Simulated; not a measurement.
# Sn4Ga2Nb10, PBE: a self-consistent calculation at fixed positions

Program: an electronic-structure code (development build), plane waves with its own PAW datasets. The cell is a slab in vacuum. It was generated, and needn't be a real material.

## Input

Lengths are in Å, energies in eV and positions fractional. Keys for the starting density, mixing and convergence are left out.

```yaml
crystal:
  lattice:
    - [5.237996, 0.0, 0.0]
    - [2.668294, 7.306439, 0.0]
    - [0.0, 0.0, 18.633969]
  atoms:
    - { symbol: Sn, position: [0.222816, 0.546178, 0.36645] }
    - { symbol: Sn, position: [0.812042, 0.181461, 0.235332] }
    - { symbol: Sn, position: [0.263075, 0.512392, 0.100824] }
    - { symbol: Sn, position: [0.495151, 0.870712, 0.234269] }
    - { symbol: Ga, position: [0.230761, 0.01963, 0.035843] }
    - { symbol: Ga, position: [0.692719, 0.00333, 0.040554] }
    - { symbol: Nb, position: [0.420488, 0.534674, 0.228242] }
    - { symbol: Nb, position: [0.958504, 0.519191, 0.230598] }
    - { symbol: Nb, position: [0.009495, 0.854689, 0.156077] }
    - { symbol: Nb, position: [0.596364, 0.747907, 0.378437] }
    - { symbol: Nb, position: [0.343983, 0.219171, 0.309748] }
    - { symbol: Nb, position: [0.795353, 0.31057, 0.092835] }
    - { symbol: Nb, position: [0.79696, 0.32936, 0.378233] }
    - { symbol: Nb, position: [0.023809, 0.892006, 0.321813] }
    - { symbol: Nb, position: [0.597682, 0.693139, 0.09031] }
    - { symbol: Nb, position: [0.369837, 0.150466, 0.156751] }
kpoints:
  mp_grid: { grid: [4, 3, 1], shift: [0.0, 0.0, 0.0] }
magnetization:
  spin_polarized: false
scf:
  occupations: { method: fermi_dirac, width: 0.0263 }
  lower_state_search: "off"
hamiltonian:
  pseudopotentials: { kind: paw }
  xc: pbe
basis:
  ecutwfc: 420
```

## Result

- Free energy: -77176.3217 eV per cell, -4823.5201 eV per atom (its zero depends on the PAW datasets)
- Energy extrapolated to zero smearing: -77176.3009 eV per cell
- Valence electrons: 212
- k-points at the start of the run: 7
- Spin: not polarised

Electrons near each atom are the smooth valence density's integral over a sphere (radii in Å: Sn 1.40, Ga 1.40, Nb 1.40). The spheres may overlap, only waves up to 11 Å⁻¹ are summed, and the values aren't ionic charges.

| Atom | Electrons |
|---|---|
| Sn 1 | 12.61 |
| Sn 2 | 12.71 |
| Sn 3 | 12.70 |
| Sn 4 | 12.70 |
| Ga 5 | 12.10 |
| Ga 6 | 12.15 |
| Nb 7 | 11.74 |
| Nb 8 | 11.51 |
| Nb 9 | 11.35 |
| Nb 10 | 11.13 |
| Nb 11 | 11.40 |
| Nb 12 | 11.29 |
| Nb 13 | 11.13 |
| Nb 14 | 11.29 |
| Nb 15 | 11.31 |
| Nb 16 | 11.50 |

Long-wave Fourier components of the smooth valence density, as its integral over the cell times exp(-iG·r), in electrons:

| h k l | d, Å | Re | Im |
|---|---|---|---|
| 0 0 1 | 18.634 | 39.7 | -153 |
| 0 0 2 | 9.317 | -39.4 | -24.5 |
| 0 1 0 | 7.306 | 1.71 | 1.61 |
| 0 1 1 | 6.802 | 20.6 | 3.20 |
| 0 1 -1 | 6.802 | 18.5 | -8.94 |
| 0 0 3 | 6.211 | 18.6 | -25.6 |
| 0 1 2 | 5.749 | 8.69 | -8.69 |
| 0 1 -2 | 5.749 | 13.1 | 11.0 |
| 1 1 0 | 4.941 | 5.66 | 1.85 |
| 1 0 0 | 4.920 | -10.8 | -2.53 |
| 1 1 1 | 4.776 | 3.23 | -5.60 |
| 1 1 -1 | 4.776 | -6.18 | 3.98 |
| 1 0 1 | 4.757 | -10.1 | 5.55 |
| 1 0 -1 | 4.757 | -2.77 | -6.36 |

This state isn't known to be the ground state.
